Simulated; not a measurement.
# BiAgCs2I6, a composed functional: a self-consistent calculation at fixed positions

Program: an electronic-structure code (development build), plane waves with its own PAW datasets. The cell is a known structure type with other elements put in, at an estimated volume. It was generated, and needn't be a real material.

## Input

Lengths are in Å, energies in eV and positions fractional. Keys for the starting density, mixing and convergence are left out.

```yaml
crystal:
  lattice:
    - [0.0, 5.929071, 5.929071]
    - [5.929071, 0.0, 5.929071]
    - [5.929071, 5.929071, 0.0]
  atoms:
    - { symbol: Bi, position: [0.0, 0.0, 0.0] }
    - { symbol: Ag, position: [0.5, 0.5, 0.5] }
    - { symbol: Cs, position: [0.75, 0.75, 0.75] }
    - { symbol: Cs, position: [0.25, 0.25, 0.25] }
    - { symbol: I, position: [0.7522, 0.7522, 0.2478] }
    - { symbol: I, position: [0.2478, 0.2478, 0.7522] }
    - { symbol: I, position: [0.2478, 0.7522, 0.7522] }
    - { symbol: I, position: [0.7522, 0.2478, 0.2478] }
    - { symbol: I, position: [0.7522, 0.2478, 0.7522] }
    - { symbol: I, position: [0.2478, 0.7522, 0.2478] }
kpoints:
  mp_grid: { grid: [2, 2, 2], shift: [0, 0, 0] }
magnetization:
  spin_polarized: false
scf:
  occupations: { method: fermi_dirac }
hamiltonian:
  pseudopotentials: { kind: paw }
  xc: { preset: r2scan0, exx: 0.212 }
basis:
  ecutwfc: 500
```

## Result

The hybrid ran on the mesh above. Its free energy and density were then corrected to a 3×3×3 mesh, by adding the change that an r2SCAN run showed between the two meshes.

- Free energy: -76563.5362 eV per cell, -7656.3536 eV per atom (its zero depends on the PAW datasets)
- Valence electrons: 154
- k-points at the start of the run: 3
- Spin: not polarised

Electrons near each atom are the smooth valence density's integral over a sphere (radii in Å: Bi 1.40, Ag 1.40, Cs 1.40, I 1.40). The spheres may overlap, only waves up to 11 Å⁻¹ are summed, and the values aren't ionic charges.

| Atom | Electrons |
|---|---|
| Bi 1 | 12.70 |
| Ag 2 | 17.90 |
| Cs 3 | 6.65 |
| Cs 4 | 6.65 |
| I 5 | 15.14 |
| I 6 | 15.14 |
| I 7 | 15.14 |
| I 8 | 15.14 |
| I 9 | 15.14 |
| I 10 | 15.14 |

Long-wave Fourier components of the smooth valence density, as its integral over the cell times exp(-iG·r), in electrons:

| h k l | d, Å | Re | Im |
|---|---|---|---|
| 0 1 0 | 6.846 | -3.28 | 0.00 |
| 1 0 0 | 6.846 | -3.28 | 0.00 |
| 0 0 1 | 6.846 | -3.28 | 0.00 |
| 1 1 1 | 6.846 | -3.28 | 0.00 |
| 0 1 1 | 5.929 | 45.5 | 0.00 |
| 1 0 1 | 5.929 | 45.5 | 0.00 |
| 1 1 0 | 5.929 | 45.5 | 0.00 |
| 1 -1 0 | 4.192 | 9.53 | 0.00 |
| 0 1 -1 | 4.192 | 9.53 | 0.00 |
| 1 0 -1 | 4.192 | 9.53 | 0.00 |
| 1 2 1 | 4.192 | 9.53 | 0.00 |
| 2 1 1 | 4.192 | 9.53 | 0.00 |
| 1 1 2 | 4.192 | 9.53 | 0.00 |
| 0 2 1 | 3.575 | -5.24 | 0.00 |

This state isn't known to be the ground state.
